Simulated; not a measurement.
# MnF2, r2SCAN: a self-consistent calculation at fixed positions

Program: an electronic-structure code (development build), plane waves with its own PAW datasets. The cell is a known structure type with other elements put in, then strained and with its atoms displaced. It was generated, and needn't be a real material.

## Input

Lengths are in Å, energies in eV and positions fractional. Keys for the starting density, mixing and convergence are left out.

```yaml
crystal:
  lattice:
    - [-0.00269, 2.509785, 2.487671]
    - [2.530067, -0.043956, 2.528937]
    - [2.498632, 2.519617, -0.012521]
  atoms:
    - { symbol: Mn, position: [0.99756, 0.961327, 0.017491] }
    - { symbol: F, position: [0.250649, 0.243393, 0.266793] }
    - { symbol: F, position: [0.74828, 0.762157, 0.740161] }
kpoints:
  mp_grid: { grid: [6, 6, 6], shift: [0.5, 0.0, 0.0] }
magnetization:
  spin_polarized: true
scf:
  occupations: { method: fermi_dirac }
hamiltonian:
  pseudopotentials: { kind: paw }
  xc: r2scan
basis:
  ecutwfc: 500
```

## Result

- Free energy: -5526.1483 eV per cell, -1842.0494 eV per atom (its zero depends on the PAW datasets)
- Energy extrapolated to zero smearing: -5526.1483 eV per cell
- Valence electrons: 29
- k-points at the start of the run: 108
- Spin: collinear
- Total spin moment of the cell: about 5.0 μB

Electrons near each atom are the smooth valence density's integral over a sphere (radii in Å: Mn 1.40, F 0.96). The spheres may overlap, only waves up to 11 Å⁻¹ are summed, and the values aren't ionic charges. The spin moments are the program's own, from other spheres that don't overlap.

| Atom | Electrons | Spin moment, μB |
|---|---|---|
| Mn 1 | 14.10 | 4.25 |
| F 2 | 6.80 | 0.10 |
| F 3 | 6.80 | 0.10 |

Long-wave Fourier components of the smooth valence density, as its integral over the cell times exp(-iG·r), in electrons:

| h k l | d, Å | Re | Im |
|---|---|---|---|
| 0 1 0 | 2.957 | 10.6 | 2.45 |
| 0 0 1 | 2.909 | 9.20 | -1.09 |
| 1 0 0 | 2.893 | 10.1 | 0.15 |
| 1 1 1 | 2.890 | 10.4 | 1.48 |
| 1 0 1 | 2.536 | -0.66 | -0.70 |
| 0 1 1 | 2.515 | -0.72 | 1.63 |
| 1 1 0 | 2.514 | -0.94 | 2.52 |
| 0 1 -1 | 1.805 | 13.5 | 2.41 |
| 1 -1 0 | 1.798 | 13.7 | -1.40 |
| 1 2 1 | 1.788 | 13.3 | 2.23 |
| 1 1 2 | 1.774 | 13.6 | -0.14 |
| 1 0 -1 | 1.768 | 13.5 | 1.01 |
| 2 1 1 | 1.767 | 13.5 | 0.87 |
| 1 -1 1 | 1.543 | 4.44 | -1.85 |

This state isn't known to be the ground state.
